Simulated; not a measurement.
# H2In2Cs, r2SCAN with spin-orbit coupling: a self-consistent calculation at fixed positions

Program: an electronic-structure code (development build), plane waves with its own PAW datasets. The cell is a known structure type with other elements put in, then strained and with its atoms displaced. It was generated, and needn't be a real material.

## Input

Lengths are in Å, energies in eV and positions fractional. Keys for the starting density, mixing and convergence are left out.

```yaml
crystal:
  lattice:
    - [2.510336, 4.398362, 0.035752]
    - [-2.543877, 4.417728, -0.024095]
    - [0.06244, 0.007022, 5.333167]
  atoms:
    - { symbol: H, position: [0.372708, 0.335697, 0.063046] }
    - { symbol: H, position: [0.677677, 0.659346, 0.894921] }
    - { symbol: In, position: [0.322315, 0.330758, 0.444651] }
    - { symbol: In, position: [0.68285, 0.648946, 0.565722] }
    - { symbol: Cs, position: [0.013207, 0.032288, 0.017932] }
kpoints:
  mp_grid: { grid: [4, 4, 4], shift: [0.5, 0.5, 0.5] }
magnetization:
  noncollinear: true
  spin_orbit: true
scf:
  occupations: { method: fermi_dirac }
hamiltonian:
  pseudopotentials: { kind: paw_fr }
  xc: r2scan
basis:
  ecutwfc: 500
```

## Result

- Free energy: -16909.5219 eV per cell, -3381.9044 eV per atom (its zero depends on the PAW datasets)
- Energy extrapolated to zero smearing: -16909.4899 eV per cell
- Valence electrons: 37
- k-points at the start of the run: 32
- Spin: spinor wavefunctions, with every site's spin moment under 0.01 μB

Electrons near each atom are the smooth valence density's integral over a sphere (radii in Å: H 0.66, In 1.40, Cs 1.40). The spheres may overlap, only waves up to 11 Å⁻¹ are summed, and the values aren't ionic charges.

| Atom | Electrons |
|---|---|
| H 1 | 0.61 |
| H 2 | 0.67 |
| In 3 | 11.42 |
| In 4 | 11.52 |
| Cs 5 | 6.72 |

Long-wave Fourier components of the smooth valence density, as its integral over the cell times exp(-iG·r), in electrons:

| h k l | d, Å | Re | Im |
|---|---|---|---|
| 0 0 1 | 5.332 | -12.1 | 0.14 |
| 1 1 0 | 4.408 | -6.17 | -1.86 |
| 0 1 0 | 4.399 | -6.48 | -1.74 |
| 1 0 0 | 4.370 | -4.20 | -0.13 |
| 0 1 -1 | 3.425 | 17.3 | 0.97 |
| 1 0 1 | 3.416 | 3.20 | -0.75 |
| 1 1 1 | 3.402 | 17.1 | -1.22 |
| 1 1 -1 | 3.393 | 5.44 | -0.01 |
| 0 1 1 | 3.362 | 5.25 | -1.24 |
| 1 0 -1 | 3.344 | 15.5 | 0.32 |
| 0 0 2 | 2.666 | 12.7 | -0.95 |
| 1 2 0 | 2.549 | 15.8 | 0.36 |
| 2 1 0 | 2.532 | 15.6 | -0.66 |
| 1 -1 0 | 2.526 | 15.8 | -1.00 |

This state isn't known to be the ground state.
